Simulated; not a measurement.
# Cd2Se4O10, r2SCAN: a self-consistent calculation at fixed positions

Program: an electronic-structure code (development build), plane waves with its own PAW datasets. The cell is a slab in vacuum. It was generated, and needn't be a real material.

## Input

Lengths are in Å, energies in eV and positions fractional. Keys for the starting density, mixing and convergence are left out.

```yaml
crystal:
  lattice:
    - [7.082318, 0.0, 0.0]
    - [-2.143288, -6.751463, 0.0]
    - [0.0, 0.0, 21.21344621]
  atoms:
    - { symbol: Cd, position: [0.504925, 0.686119, 0.44212459] }
    - { symbol: Cd, position: [0.903903, 0.69897, 0.5701443] }
    - { symbol: Se, position: [0.376704, 0.626987, 0.59742764] }
    - { symbol: Se, position: [0.971008, 0.264131, 0.53631511] }
    - { symbol: Se, position: [0.03907, 0.741642, 0.40257237] }
    - { symbol: Se, position: [0.431722, 0.137469, 0.47620276] }
    - { symbol: O, position: [0.264677, 0.804403, 0.58372031] }
    - { symbol: O, position: [0.825297, 0.355229, 0.56001984] }
    - { symbol: O, position: [0.158864, 0.596592, 0.43601359] }
    - { symbol: O, position: [0.565802, 0.986569, 0.4464595] }
    - { symbol: O, position: [0.560939, 0.67764, 0.54785583] }
    - { symbol: O, position: [0.937325, 0.035507, 0.58085965] }
    - { symbol: O, position: [0.853887, 0.726835, 0.46211941] }
    - { symbol: O, position: [0.485279, 0.333884, 0.42320412] }
    - { symbol: O, position: [0.22285, 0.364983, 0.5785191] }
    - { symbol: O, position: [0.177689, 0.987656, 0.44858603] }
kpoints:
  mp_grid: { grid: [3, 3, 1], shift: [0.0, 0.0, 0.0] }
magnetization:
  spin_polarized: false
scf:
  occupations: { method: fermi_dirac }
hamiltonian:
  pseudopotentials: { kind: paw }
  xc: r2scan
basis:
  ecutwfc: 500
```

## Result

- Free energy: -44118.6774 eV per cell, -2757.4173 eV per atom (its zero depends on the PAW datasets)
- Energy extrapolated to zero smearing: -44118.6774 eV per cell
- Valence electrons: 164
- k-points at the start of the run: 5
- Spin: not polarised

Electrons near each atom are the smooth valence density's integral over a sphere (radii in Å: Cd 1.40, Se 1.40, O 0.95). The spheres may overlap, only waves up to 11 Å⁻¹ are summed, and the values aren't ionic charges.

| Atom | Electrons |
|---|---|
| Cd 1 | 18.60 |
| Cd 2 | 18.40 |
| Se 3 | 16.58 |
| Se 4 | 16.98 |
| Se 5 | 15.92 |
| Se 6 | 15.96 |
| O 7 | 5.68 |
| O 8 | 6.10 |
| O 9 | 5.73 |
| O 10 | 5.73 |
| O 11 | 5.84 |
| O 12 | 5.61 |
| O 13 | 5.64 |
| O 14 | 5.64 |
| O 15 | 5.65 |
| O 16 | 5.63 |

Long-wave Fourier components of the smooth valence density, as its integral over the cell times exp(-iG·r), in electrons:

| h k l | d, Å | Re | Im |
|---|---|---|---|
| 0 0 1 | 21.213 | -148 | 5.00 |
| 0 0 2 | 10.607 | 106 | -7.71 |
| 0 0 3 | 7.071 | -49.8 | 6.77 |
| 0 1 0 | 6.752 | -14.4 | 38.1 |
| 1 0 0 | 6.750 | 2.65 | -11.7 |
| 0 1 1 | 6.434 | 14.7 | -38.6 |
| 0 1 -1 | 6.434 | 8.44 | -24.3 |
| 1 0 1 | 6.433 | -3.12 | 16.7 |
| 1 0 -1 | 6.433 | 0.39 | 1.30 |
| 1 -1 0 | 5.716 | 1.18 | -0.18 |
| 0 1 2 | 5.696 | -9.98 | 26.4 |
| 0 1 -2 | 5.696 | 1.97 | 1.49 |
| 1 0 2 | 5.695 | 2.43 | -18.6 |
| 1 0 -2 | 5.695 | -6.38 | 14.5 |

This state isn't known to be the ground state.
